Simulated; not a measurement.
# K2S4Rh6, a composed functional: a self-consistent calculation at fixed positions

Program: an electronic-structure code (development build), plane waves with its own PAW datasets. The cell is a known structure type with other elements put in, at an estimated volume, with no exact symmetry. It was generated, and needn't be a real material.

## Input

Lengths are in Å, energies in eV and positions fractional. Keys for the starting density, mixing and convergence are left out.

```yaml
crystal:
  lattice:
    - [4.768089, 0.0, 0.0]
    - [0.000972, 6.539178, 0.0]
    - [0.00403, 0.03388, 11.398241]
  atoms:
    - { symbol: K, position: [0.00024, 0.70269, 0.49074] }
    - { symbol: K, position: [0.4999, 0.2972, 0.98875] }
    - { symbol: S, position: [0.50012, 0.06939, 0.30701] }
    - { symbol: S, position: [0.99982, 0.13595, 0.62123] }
    - { symbol: S, position: [6.0e-05, 0.93032, 0.80667] }
    - { symbol: S, position: [0.49995, 0.8636, 0.12236] }
    - { symbol: Rh, position: [0.49989, 0.69668, 0.96436] }
    - { symbol: Rh, position: [0.00012, 0.64959, 0.71863] }
    - { symbol: Rh, position: [0.50025, 0.78614, 0.40946] }
    - { symbol: Rh, position: [0.9997, 0.30416, 0.46329] }
    - { symbol: Rh, position: [0.5, 0.349, 0.21703] }
    - { symbol: Rh, position: [0.99994, 0.21528, 0.90667] }
kpoints:
  mp_grid: { grid: [4, 3, 2], shift: [0.0, 0.0, 0.0] }
magnetization:
  spin_polarized: false
scf:
  occupations: { method: fermi_dirac, width: 0.0329 }
  lower_state_search: "off"
hamiltonian:
  pseudopotentials: { kind: paw }
  xc:
    exchange: { pbe: { weight: 1.0, kappa: 0.962, mu: 0.1698 } }
    correlation: pbesol
basis:
  ecutwfc: 420
```

## Result

- Free energy: -44879.9305 eV per cell, -3739.9942 eV per atom (its zero depends on the PAW datasets)
- Energy extrapolated to zero smearing: -44879.9009 eV per cell
- Valence electrons: 144
- k-points at the start of the run: 14
- Spin: not polarised

Electrons near each atom are the smooth valence density's integral over a sphere (radii in Å: K 1.40, S 1.32, Rh 1.40). The spheres may overlap, only waves up to 11 Å⁻¹ are summed, and the values aren't ionic charges.

| Atom | Electrons |
|---|---|
| K 1 | 8.18 |
| K 2 | 8.17 |
| S 3 | 5.54 |
| S 4 | 5.31 |
| S 5 | 5.53 |
| S 6 | 5.30 |
| Rh 7 | 16.10 |
| Rh 8 | 16.14 |
| Rh 9 | 16.15 |
| Rh 10 | 16.11 |
| Rh 11 | 16.14 |
| Rh 12 | 16.15 |

Long-wave Fourier components of the smooth valence density, as its integral over the cell times exp(-iG·r), in electrons:

| h k l | d, Å | Re | Im |
|---|---|---|---|
| 0 0 1 | 11.398 | -0.02 | 0.25 |
| 0 1 0 | 6.539 | -9.98 | -0.07 |
| 0 0 2 | 5.699 | 19.1 | 26.9 |
| 0 1 1 | 5.679 | -11.9 | -9.25 |
| 0 1 -1 | 5.665 | 11.6 | -8.97 |
| 1 0 0 | 4.768 | 0.00 | 0.02 |
| 1 0 1 | 4.399 | -25.1 | 47.3 |
| 1 0 -1 | 4.398 | -25.1 | -47.4 |
| 0 1 2 | 4.303 | 0.22 | 7.10 |
| 0 1 -2 | 4.290 | -0.35 | -6.20 |
| 1 1 0 | 3.853 | -0.23 | -18.7 |
| 1 -1 0 | 3.852 | -0.30 | 18.7 |
| 0 0 3 | 3.799 | -0.90 | -0.27 |
| 1 0 2 | 3.658 | -0.53 | 0.41 |

This state isn't known to be the ground state.
